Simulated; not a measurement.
# H4P2O8Cs2, PBE: a self-consistent calculation at fixed positions

Program: an electronic-structure code (development build), plane waves with its own PAW datasets. The cell matches entry 1535907 of the Crystallography Open Database, at 0.996 times its volume per atom.

## Input

Lengths are in Å, energies in eV and positions fractional. Keys for the starting density, mixing and convergence are left out.

```yaml
crystal:
  lattice:
    - [7.89411412, 0.0, 0.0]
    - [0.0, 6.36242033, 0.0]
    - [-1.4847944, 0.0, 4.64407758]
  atoms:
    - { symbol: H, position: [0.361, 0.75, 0.22] }
    - { symbol: H, position: [0.639, 0.25, 0.78] }
    - { symbol: P, position: [0.23901, 0.763, 0.5288] }
    - { symbol: P, position: [0.76099, 0.263, 0.4712] }
    - { symbol: H, position: [0.0, 0.5, 0.5] }
    - { symbol: H, position: [0.0, 0.0, 0.5] }
    - { symbol: O, position: [0.3237, 0.7556, 0.8463] }
    - { symbol: O, position: [0.6763, 0.2556, 0.1537] }
    - { symbol: O, position: [0.3942, 0.753, 0.3894] }
    - { symbol: O, position: [0.6058, 0.253, 0.6106] }
    - { symbol: Cs, position: [0.26471, 0.25, 0.03156] }
    - { symbol: Cs, position: [0.73529, 0.75, 0.96844] }
    - { symbol: O, position: [0.124, 0.942, 0.4007] }
    - { symbol: O, position: [0.876, 0.442, 0.5993] }
    - { symbol: O, position: [0.136, 0.546, 0.433] }
    - { symbol: O, position: [0.864, 0.046, 0.567] }
kpoints:
  mp_grid: { grid: [3, 3, 4], shift: [0.5, 0.0, 0.0] }
magnetization:
  spin_polarized: true
scf:
  occupations: { method: fermi_dirac }
hamiltonian:
  pseudopotentials: { kind: paw }
  xc: pbe
basis:
  ecutwfc: 420
```

## Result

- Free energy: -17461.6322 eV per cell, -1091.3520 eV per atom (its zero depends on the PAW datasets)
- Energy extrapolated to zero smearing: -17461.6322 eV per cell
- Valence electrons: 80
- k-points at the start of the run: 14
- Spin: collinear, with every site's spin moment under 0.01 μB

Electrons near each atom are the smooth valence density's integral over a sphere (radii in Å: H 0.66, P 1.39, O 0.95, Cs 1.40). The spheres may overlap, only waves up to 11 Å⁻¹ are summed, and the values aren't ionic charges.

| Atom | Electrons |
|---|---|
| H 1 | 1.68 |
| H 2 | 1.68 |
| P 3 | 9.99 |
| P 4 | 9.99 |
| H 5 | 0.71 |
| H 6 | 0.71 |
| O 7 | 5.92 |
| O 8 | 5.92 |
| O 9 | 6.22 |
| O 10 | 6.22 |
| Cs 11 | 6.70 |
| Cs 12 | 6.70 |
| O 13 | 6.00 |
| O 14 | 6.00 |
| O 15 | 5.88 |
| O 16 | 5.88 |

Long-wave Fourier components of the smooth valence density, as its integral over the cell times exp(-iG·r), in electrons:

| h k l | d, Å | Re | Im |
|---|---|---|---|
| 1 0 0 | 7.519 | 1.35 | 0.00 |
| 1 1 0 | 4.857 | 17.5 | -0.18 |
| 1 -1 0 | 4.857 | -17.5 | -0.18 |
| 0 0 1 | 4.644 | -16.9 | 0.00 |
| 1 0 -1 | 4.632 | -5.74 | 0.00 |
| 2 0 0 | 3.760 | -17.1 | 0.00 |
| 0 1 1 | 3.751 | 0.01 | -1.32 |
| 0 1 -1 | 3.751 | -0.01 | 1.32 |
| 1 1 -1 | 3.745 | -16.6 | 0.26 |
| 1 -1 -1 | 3.745 | 16.6 | 0.26 |
| 1 0 1 | 3.503 | -15.6 | 0.00 |
| 2 0 -1 | 3.487 | -0.15 | 0.00 |
| 2 1 0 | 3.237 | -10.1 | 0.58 |
| 2 -1 0 | 3.237 | 10.1 | 0.58 |

This state isn't known to be the ground state.
